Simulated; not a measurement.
# Sc2Fe4, a composed functional +U: a self-consistent calculation at fixed positions

Program: an electronic-structure code (development build), plane waves with its own PAW datasets. The cell is a known structure type with other elements put in, at an estimated volume. It was generated, and needn't be a real material.

## Input

Lengths are in Å, energies in eV and positions fractional. Keys for the starting density, mixing and convergence are left out.

```yaml
crystal:
  lattice:
    - [0.0, 3.507828, 3.507828]
    - [3.507828, 0.0, 3.507828]
    - [3.507828, 3.507828, 0.0]
  atoms:
    - { symbol: Sc, position: [0.0, 0.0, 0.0] }
    - { symbol: Sc, position: [0.25, 0.25, 0.25] }
    - { symbol: Fe, position: [0.625, 0.625, 0.625] }
    - { symbol: Fe, position: [0.125, 0.625, 0.625] }
    - { symbol: Fe, position: [0.625, 0.625, 0.125] }
    - { symbol: Fe, position: [0.625, 0.125, 0.625] }
kpoints:
  mp_grid: { grid: [5, 5, 5], shift: [0.0, 0.0, 0.0] }
magnetization:
  spin_polarized: false
scf:
  occupations: { method: tetrahedron }
  lower_state_search: "off"
hamiltonian:
  pseudopotentials: { kind: paw }
  xc: { exchange: r2scan, correlation: pbe }
  hubbard:
    projectors: all-electron-ortho-atomic
    sites: [{ species: Fe, l: d, u_eff: 3.62 }]
basis:
  ecutwfc: 500
```

## Result

- Free energy: -22204.6005 eV per cell, -3700.7668 eV per atom (its zero depends on the PAW datasets)
- Valence electrons: 86
- k-points at the start of the run: 10
- Spin: not polarised

Electrons near each atom are the smooth valence density's integral over a sphere (radii in Å: Sc 1.40, Fe 1.40). The spheres may overlap, only waves up to 11 Å⁻¹ are summed, and the values aren't ionic charges.

| Atom | Electrons |
|---|---|
| Sc 1 | 9.55 |
| Sc 2 | 9.55 |
| Fe 3 | 15.97 |
| Fe 4 | 15.97 |
| Fe 5 | 15.97 |
| Fe 6 | 15.97 |

Eigenvalues of the Hubbard occupation matrices (for one spin):

- Fe 3 3d: 0.63 0.63 0.66 0.80 0.80
- Fe 4 3d: 0.63 0.63 0.66 0.80 0.80
- Fe 5 3d: 0.63 0.63 0.66 0.80 0.80
- Fe 6 3d: 0.63 0.63 0.66 0.80 0.80

Long-wave Fourier components of the smooth valence density, as its integral over the cell times exp(-iG·r), in electrons:

| h k l | d, Å | Re | Im |
|---|---|---|---|
| 0 1 0 | 4.051 | -10.9 | 10.9 |
| 1 0 0 | 4.051 | -10.9 | 10.9 |
| 0 0 1 | 4.051 | -10.9 | 10.9 |
| 1 1 1 | 4.051 | -10.9 | -10.9 |
| 1 -1 0 | 2.480 | 10.3 | 0.00 |
| 0 1 -1 | 2.480 | 10.3 | 0.00 |
| 1 0 -1 | 2.480 | 10.3 | 0.00 |
| 1 1 2 | 2.480 | 10.3 | 0.00 |
| 1 2 1 | 2.480 | 10.3 | 0.00 |
| 2 1 1 | 2.480 | 10.3 | 0.00 |
| 0 2 1 | 2.115 | 16.9 | 16.9 |
| 1 2 0 | 2.115 | 16.9 | 16.9 |
| 2 0 1 | 2.115 | 16.9 | 16.9 |
| 2 1 0 | 2.115 | 16.9 | 16.9 |

A later search on this cell and these settings reached a lower state, so the state above isn't the ground state.
